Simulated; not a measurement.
# F6KRb2Bi, PBE: a self-consistent calculation at fixed positions

Program: an electronic-structure code (development build), plane waves with its own PAW datasets. The cell matches entry 1525837 of the Crystallography Open Database, at 0.989 times its volume per atom.

## Input

Lengths are in Å, energies in eV and positions fractional. Keys for the starting density, mixing and convergence are left out.

```yaml
crystal:
  lattice:
    - [0.0, 4.667929, 4.667929]
    - [4.667929, 0.0, 4.667929]
    - [4.667929, 4.667929, 0.0]
  atoms:
    - { symbol: F, position: [0.765, 0.235, 0.235] }
    - { symbol: F, position: [0.235, 0.765, 0.235] }
    - { symbol: F, position: [0.235, 0.765, 0.765] }
    - { symbol: F, position: [0.765, 0.235, 0.765] }
    - { symbol: F, position: [0.235, 0.235, 0.765] }
    - { symbol: F, position: [0.765, 0.765, 0.235] }
    - { symbol: K, position: [0.5, 0.5, 0.5] }
    - { symbol: Rb, position: [0.25, 0.25, 0.25] }
    - { symbol: Rb, position: [0.75, 0.75, 0.75] }
    - { symbol: Bi, position: [0.0, 0.0, 0.0] }
kpoints:
  mp_grid: { grid: [4, 4, 4], shift: [0.0, 0.0, 0.0] }
magnetization:
  spin_polarized: false
scf:
  occupations: { method: fermi_dirac }
  lower_state_search: "off"
hamiltonian:
  pseudopotentials: { kind: paw }
  xc: pbe
basis:
  ecutwfc: 420
```

## Result

- Free energy: -25328.5071 eV per cell, -2532.8507 eV per atom (its zero depends on the PAW datasets)
- Energy extrapolated to zero smearing: -25328.5071 eV per cell
- Valence electrons: 84
- k-points at the start of the run: 8
- Spin: not polarised

Electrons near each atom are the smooth valence density's integral over a sphere (radii in Å: F 0.96, K 1.40, Rb 1.40, Bi 1.40). The spheres may overlap, only waves up to 11 Å⁻¹ are summed, and the values aren't ionic charges.

| Atom | Electrons |
|---|---|
| F 1 | 6.70 |
| F 2 | 6.70 |
| F 3 | 6.70 |
| F 4 | 6.70 |
| F 5 | 6.70 |
| F 6 | 6.70 |
| K 7 | 7.96 |
| Rb 8 | 7.42 |
| Rb 9 | 7.42 |
| Bi 10 | 12.82 |

Long-wave Fourier components of the smooth valence density, as its integral over the cell times exp(-iG·r), in electrons:

| h k l | d, Å | Re | Im |
|---|---|---|---|
| 0 0 1 | 5.390 | 8.16 | 0.00 |
| 0 1 0 | 5.390 | 8.16 | 0.00 |
| 1 0 0 | 5.390 | 8.16 | 0.00 |
| 1 1 1 | 5.390 | 8.16 | 0.00 |
| 0 1 1 | 4.668 | 18.5 | 0.00 |
| 1 0 1 | 4.668 | 18.5 | 0.00 |
| 1 1 0 | 4.668 | 18.5 | 0.00 |
| 1 2 1 | 3.301 | 12.2 | 0.00 |
| 2 1 1 | 3.301 | 12.2 | 0.00 |
| 0 1 -1 | 3.301 | 12.2 | 0.00 |
| 1 0 -1 | 3.301 | 12.2 | 0.00 |
| 1 1 2 | 3.301 | 12.2 | 0.00 |
| 1 -1 0 | 3.301 | 12.2 | 0.00 |
| 0 2 1 | 2.815 | 1.60 | 0.00 |

This state isn't known to be the ground state.
